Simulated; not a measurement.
# O3H2, CAM-B3LYP: a self-consistent calculation at fixed positions

Program: an electronic-structure code (development build), plane waves with its own PAW datasets. The system is an isolated atom, molecule or cluster in a periodic box.

## Input

Lengths are in Å, energies in eV and positions fractional. Keys for the starting density, mixing and convergence are left out.

```yaml
crystal:
  lattice:
    - [10.700178, 0.0, 0.0]
    - [0.0, 10.700178, 0.0]
    - [0.0, 0.0, 10.700178]
  atoms:
    - { symbol: O, position: [0.5, 0.5, 0.5] }
    - { symbol: O, position: [0.5, 0.5, 0.626055508] }
    - { symbol: H, position: [0.5, 0.582241623, 0.664372627] }
    - { symbol: O, position: [0.5, 0.5, 0.373944492] }
    - { symbol: H, position: [0.5, 0.582241623, 0.335627373] }
kpoints:
  mp_grid: { grid: [1, 1, 1], shift: [0, 0, 0] }
magnetization:
  spin_polarized: false
scf:
  occupations: { method: fermi_dirac, width: 0.045 }
hamiltonian:
  pseudopotentials: { kind: paw }
  xc: cam_b3lyp
basis:
  ecutwfc: 420
```

## Result

- Free energy: -1726.4916 eV per cell, -345.2983 eV per atom (its zero depends on the PAW datasets)
- Valence electrons: 20
- k-points at the start of the run: 1
- Spin: not polarised

Electrons near each atom are the smooth valence density's integral over a sphere (radii in Å: O 0.95, H 0.66). The spheres may overlap, only waves up to 11 Å⁻¹ are summed, and the values aren't ionic charges.

| Atom | Electrons |
|---|---|
| O 1 | 6.11 |
| O 2 | 5.88 |
| H 3 | 1.04 |
| O 4 | 5.88 |
| H 5 | 1.04 |

Long-wave Fourier components of the smooth valence density, as its integral over the cell times exp(-iG·r), in electrons:

| h k l | d, Å | Re | Im |
|---|---|---|---|
| 0 0 1 | 10.700 | -15.2 | 0.00 |
| 0 1 0 | 10.700 | -19.2 | 0.59 |
| 1 0 0 | 10.700 | -19.4 | 0.00 |
| 0 1 1 | 7.566 | 14.6 | -0.29 |
| 0 1 -1 | 7.566 | 14.6 | -0.29 |
| 1 0 1 | 7.566 | 14.7 | 0.00 |
| 1 0 -1 | 7.566 | 14.7 | 0.00 |
| 1 1 0 | 7.566 | 18.6 | -0.57 |
| 1 -1 0 | 7.566 | 18.6 | 0.57 |
| 1 1 1 | 6.178 | -14.2 | 0.28 |
| 1 1 -1 | 6.178 | -14.2 | 0.28 |
| 1 -1 1 | 6.178 | -14.2 | -0.28 |
| 1 -1 -1 | 6.178 | -14.2 | -0.28 |
| 0 0 2 | 5.350 | 4.69 | 0.00 |

This state isn't known to be the ground state.
